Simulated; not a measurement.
# F6AuO, PBE: a self-consistent calculation at fixed positions

Program: an electronic-structure code (development build), plane waves with its own PAW datasets. The cell is a crystal's, with a point defect. It was generated, and needn't be a real material.

## Input

Lengths are in Å, energies in eV and positions fractional. Keys for the starting density, mixing and convergence are left out.

```yaml
crystal:
  lattice:
    - [4.740242, -0.029216, -0.017797]
    - [-1.025081, 4.798235, 0.045443]
    - [-0.069597, -0.96347, 4.795667]
  atoms:
    - { symbol: F, position: [0.112987, 0.818308, 0.654544] }
    - { symbol: F, position: [0.920323, 0.219227, 0.326186] }
    - { symbol: F, position: [0.319101, 0.946024, 0.1559] }
    - { symbol: F, position: [0.667433, 0.059621, 0.804488] }
    - { symbol: Au, position: [0.008576, 0.997959, 0.0039] }
    - { symbol: O, position: [0.50694, 0.629071, 0.439871] }
    - { symbol: F, position: [0.215802, 0.345646, 0.947178] }
    - { symbol: F, position: [0.755617, 0.654345, 0.094164] }
kpoints:
  mp_grid: { grid: [4, 4, 4], shift: [0.0, 0.0, 0.0] }
magnetization:
  spin_polarized: false
scf:
  occupations: { method: fermi_dirac }
  lower_state_search: "off"
hamiltonian:
  pseudopotentials: { kind: paw }
  xc: pbe
basis:
  ecutwfc: 420
```

## Result

- Free energy: -18548.3824 eV per cell, -2318.5478 eV per atom (its zero depends on the PAW datasets)
- Energy extrapolated to zero smearing: -18548.2088 eV per cell
- Valence electrons: 67
- k-points at the start of the run: 36
- Spin: not polarised

Electrons near each atom are the smooth valence density's integral over a sphere (radii in Å: F 0.96, Au 1.40, O 0.95). The spheres may overlap, only waves up to 11 Å⁻¹ are summed, and the values aren't ionic charges.

| Atom | Electrons |
|---|---|
| F 1 | 6.63 |
| F 2 | 6.66 |
| F 3 | 6.80 |
| F 4 | 6.58 |
| Au 5 | 19.18 |
| O 6 | 4.98 |
| F 7 | 6.66 |
| F 8 | 6.55 |

Long-wave Fourier components of the smooth valence density, as its integral over the cell times exp(-iG·r), in electrons:

| h k l | d, Å | Re | Im |
|---|---|---|---|
| 0 0 1 | 4.804 | 20.5 | -3.38 |
| 0 1 0 | 4.706 | 19.8 | 3.15 |
| 1 0 0 | 4.622 | 15.7 | -1.75 |
| 1 -1 0 | 3.738 | 13.1 | 2.63 |
| 0 1 -1 | 3.732 | 13.7 | -6.79 |
| 1 0 -1 | 3.431 | 9.36 | -1.87 |
| 1 0 1 | 3.238 | 11.9 | -1.70 |
| 1 -1 1 | 3.109 | 14.4 | -6.10 |
| 0 1 1 | 3.083 | 11.2 | -0.26 |
| 1 1 0 | 2.983 | 11.5 | -6.30 |
| 1 -1 -1 | 2.813 | 12.5 | 0.34 |
| 1 1 -1 | 2.734 | 12.8 | 1.03 |
| 0 0 2 | 2.402 | 7.25 | -1.39 |
| 1 1 1 | 2.373 | -20.3 | 1.40 |

This state isn't known to be the ground state.
